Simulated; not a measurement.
# S2KCr, HSE06: a self-consistent calculation at fixed positions

Program: an electronic-structure code (development build), plane waves with its own PAW datasets. The cell matches entry 1538538 of the Crystallography Open Database, at 1.010 times its volume per atom.

## Input

Lengths are in Å, energies in eV and positions fractional. Keys for the starting density, mixing and convergence are left out.

```yaml
crystal:
  lattice:
    - [3.630251, 0.0, 0.0]
    - [-1.815125, 3.143889, 0.0]
    - [0.0, -2.095923, 7.077213]
  atoms:
    - { symbol: S, position: [0.276, 0.552, 0.828], spin: 0.0 }
    - { symbol: S, position: [0.724, 0.448, 0.172], spin: 0.0 }
    - { symbol: K, position: [0.5, 0.0, 0.5], spin: 0.0 }
    - { symbol: Cr, position: [0.0, 0.0, 0.0], spin: 3.0 }
kpoints:
  mp_grid: { grid: [4, 4, 2], shift: [0, 0, 0] }
magnetization:
  spin_polarized: true
scf:
  occupations: { method: fermi_dirac, width: 0.0282 }
hamiltonian:
  pseudopotentials: { kind: paw }
  xc: hse06
basis:
  ecutwfc: 420
```

## Result

The hybrid ran on the mesh above. Its free energy and density were then corrected to a 6×6×3 mesh, by adding the change that a PBE run showed between the two meshes.

- Free energy: -6725.2090 eV per cell, -1681.3023 eV per atom (its zero depends on the PAW datasets)
- Valence electrons: 35
- k-points at the start of the run: 14
- Spin: collinear
- Total spin moment of the cell: about 3.0 μB

Electrons near each atom are the smooth valence density's integral over a sphere (radii in Å: S 1.32, K 1.40, Cr 1.40). The spheres may overlap, only waves up to 11 Å⁻¹ are summed, and the values aren't ionic charges. The spin moments are the program's own, from other spheres that don't overlap.

| Atom | Electrons | Spin moment, μB |
|---|---|---|
| S 1 | 5.47 | -0.09 |
| S 2 | 5.47 | -0.09 |
| K 3 | 7.88 | 0.00 |
| Cr 4 | 13.32 | 2.88 |

Long-wave Fourier components of the smooth valence density, as its integral over the cell times exp(-iG·r), in electrons:

| h k l | d, Å | Re | Im |
|---|---|---|---|
| 0 0 1 | 7.077 | 9.93 | 0.00 |
| 0 0 2 | 3.539 | 12.1 | 0.00 |
| 0 1 -1 | 3.110 | 3.38 | 0.00 |
| 1 0 0 | 3.110 | 3.38 | 0.00 |
| 1 -1 0 | 3.110 | 3.38 | 0.00 |
| 0 1 0 | 3.014 | 9.27 | 0.00 |
| 1 -1 1 | 3.014 | 9.27 | 0.00 |
| 1 0 -1 | 3.014 | 9.27 | 0.00 |
| 0 1 -2 | 2.705 | 16.7 | 0.00 |
| 1 0 1 | 2.705 | 16.7 | 0.00 |
| 1 -1 -1 | 2.705 | 16.7 | 0.00 |
| 0 1 1 | 2.527 | 1.34 | 0.00 |
| 1 0 -2 | 2.527 | 1.34 | 0.00 |
| 1 -1 2 | 2.527 | 1.34 | 0.00 |

This state isn't known to be the ground state. A hybrid can settle in a wrong state on a partly filled d or f shell, so these values are doubtful.
